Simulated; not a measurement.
# Zr4O4S4, PBE: a self-consistent calculation at fixed positions

Program: an electronic-structure code (development build), plane waves with its own PAW datasets. The cell matches entry 9009070 of the Crystallography Open Database, at 1.010 times its volume per atom.

## Input

Lengths are in Å, energies in eV and positions fractional. Keys for the starting density, mixing and convergence are left out.

```yaml
crystal:
  lattice:
    - [5.715324, 0.0, 0.0]
    - [0.0, 5.715324, 0.0]
    - [0.0, 0.0, 5.715324]
  atoms:
    - { symbol: Zr, position: [0.307, 0.307, 0.307] }
    - { symbol: Zr, position: [0.193, 0.693, 0.807] }
    - { symbol: Zr, position: [0.807, 0.193, 0.693] }
    - { symbol: Zr, position: [0.693, 0.807, 0.193] }
    - { symbol: O, position: [0.928, 0.928, 0.928] }
    - { symbol: O, position: [0.572, 0.072, 0.428] }
    - { symbol: O, position: [0.428, 0.572, 0.072] }
    - { symbol: O, position: [0.072, 0.428, 0.572] }
    - { symbol: S, position: [0.572, 0.572, 0.572] }
    - { symbol: S, position: [0.928, 0.428, 0.072] }
    - { symbol: S, position: [0.072, 0.928, 0.428] }
    - { symbol: S, position: [0.428, 0.072, 0.928] }
kpoints:
  mp_grid: { grid: [3, 3, 3], shift: [0.5, 0.5, 0.5] }
magnetization:
  spin_polarized: false
scf:
  occupations: { method: fermi_dirac }
  lower_state_search: "off"
hamiltonian:
  pseudopotentials: { kind: paw }
  xc: pbe
basis:
  ecutwfc: 420
```

## Result

- Free energy: -22632.8875 eV per cell, -1886.0740 eV per atom (its zero depends on the PAW datasets)
- Energy extrapolated to zero smearing: -22632.8875 eV per cell
- Valence electrons: 96
- k-points at the start of the run: 4
- Spin: not polarised

Electrons near each atom are the smooth valence density's integral over a sphere (radii in Å: Zr 1.40, O 0.95, S 1.32). The spheres may overlap, only waves up to 11 Å⁻¹ are summed, and the values aren't ionic charges.

| Atom | Electrons |
|---|---|
| Zr 1 | 10.09 |
| Zr 2 | 10.09 |
| Zr 3 | 10.09 |
| Zr 4 | 10.09 |
| O 5 | 5.73 |
| O 6 | 5.73 |
| O 7 | 5.73 |
| O 8 | 5.73 |
| S 9 | 5.51 |
| S 10 | 5.51 |
| S 11 | 5.51 |
| S 12 | 5.51 |

Long-wave Fourier components of the smooth valence density, as its integral over the cell times exp(-iG·r), in electrons:

| h k l | d, Å | Re | Im |
|---|---|---|---|
| 0 1 1 | 4.041 | 0.00 | 12.1 |
| 0 1 -1 | 4.041 | 0.00 | 12.1 |
| 1 0 1 | 4.041 | 0.00 | 12.1 |
| 1 0 -1 | 4.041 | 0.00 | -12.1 |
| 1 1 0 | 4.041 | 0.00 | 12.1 |
| 1 -1 0 | 4.041 | 0.00 | 12.1 |
| 1 1 1 | 3.300 | 3.60 | 18.6 |
| 1 1 -1 | 3.300 | 3.60 | -18.6 |
| 1 -1 1 | 3.300 | 3.60 | -18.6 |
| 1 -1 -1 | 3.300 | 3.60 | 18.6 |
| 0 0 2 | 2.858 | 0.36 | 0.00 |
| 0 2 0 | 2.858 | 0.36 | 0.00 |
| 2 0 0 | 2.858 | 0.36 | 0.00 |
| 0 1 2 | 2.556 | 0.00 | 12.4 |

This state isn't known to be the ground state.
